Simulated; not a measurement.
# NaTi3O6, r2SCAN +U: a self-consistent calculation at fixed positions

Program: an electronic-structure code (development build), plane waves with its own PAW datasets. The cell is a known structure type with other elements put in, at an estimated volume. It was generated, and needn't be a real material.

## Input

Lengths are in Å, energies in eV and positions fractional. Keys for the starting density, mixing and convergence are left out.

```yaml
crystal:
  lattice:
    - [5.09553439, 0.0, 0.0]
    - [-2.5477677, 4.4128649, 0.0]
    - [-2.5477677, 1.47095497, 4.57829261]
  atoms:
    - { symbol: Na, position: [0.148, 0.852, 0.444] }
    - { symbol: Ti, position: [0.648, 0.352, 0.944] }
    - { symbol: Ti, position: [0.352, 0.648, 0.056] }
    - { symbol: O, position: [0.444, 0.25, 0.25] }
    - { symbol: O, position: [0.75, 0.944, 0.25] }
    - { symbol: O, position: [0.056, 0.556, 0.25] }
    - { symbol: Ti, position: [0.852, 0.148, 0.556] }
    - { symbol: O, position: [0.556, 0.75, 0.75] }
    - { symbol: O, position: [0.25, 0.056, 0.75] }
    - { symbol: O, position: [0.944, 0.444, 0.75] }
kpoints:
  mp_grid: { grid: [4, 4, 4], shift: [0.0, 0.0, 0.5] }
magnetization:
  spin_polarized: false
scf:
  occupations: { method: methfessel_paxton, width: 0.0455 }
  lower_state_search: "off"
hamiltonian:
  pseudopotentials: { kind: paw }
  xc: r2scan
  hubbard:
    projectors: all-electron-ortho-atomic
    sites: [{ species: Ti, l: d, u_eff: 2.07 }]
basis:
  ecutwfc: 500
```

## Result

- Free energy: -12421.5865 eV per cell, -1242.1586 eV per atom (its zero depends on the PAW datasets)
- Energy extrapolated to zero smearing: -12421.5856 eV per cell
- Valence electrons: 81
- k-points at the start of the run: 12
- Spin: not polarised

Electrons near each atom are the smooth valence density's integral over a sphere (radii in Å: Na 1.40, Ti 1.40, O 0.95). The spheres may overlap, only waves up to 11 Å⁻¹ are summed, and the values aren't ionic charges.

| Atom | Electrons |
|---|---|
| Na 1 | 9.60 |
| Ti 2 | 11.48 |
| Ti 3 | 11.41 |
| O 4 | 5.78 |
| O 5 | 5.78 |
| O 6 | 5.78 |
| Ti 7 | 11.38 |
| O 8 | 5.80 |
| O 9 | 5.80 |
| O 10 | 5.80 |

Eigenvalues of the Hubbard occupation matrices (for one spin):

- Ti 2 3d: 0.14 0.14 0.27 0.27 0.29
- Ti 3 3d: 0.14 0.20 0.20 0.27 0.27
- Ti 7 3d: 0.13 0.13 0.26 0.26 0.28

Long-wave Fourier components of the smooth valence density, as its integral over the cell times exp(-iG·r), in electrons:

| h k l | d, Å | Re | Im |
|---|---|---|---|
| 0 0 1 | 4.578 | 1.35 | 0.38 |
| 1 -1 -1 | 4.201 | -0.72 | -1.00 |
| 0 1 0 | 4.201 | -0.72 | -1.00 |
| 1 0 0 | 4.201 | -0.72 | 1.00 |
| 0 1 1 | 3.712 | -12.2 | 0.84 |
| 1 0 -1 | 3.712 | -12.2 | -0.84 |
| 1 -1 0 | 3.712 | -12.2 | 0.84 |
| 1 0 1 | 2.710 | -19.1 | -0.05 |
| 1 -1 -2 | 2.710 | -19.1 | 0.05 |
| 0 1 -1 | 2.710 | -19.1 | 0.05 |
| 1 -2 -1 | 2.548 | 13.2 | -0.05 |
| 1 1 0 | 2.548 | 13.2 | -0.05 |
| 2 -1 -1 | 2.548 | 13.2 | 0.05 |
| 0 1 2 | 2.332 | 0.00 | 0.29 |

This state isn't known to be the ground state.
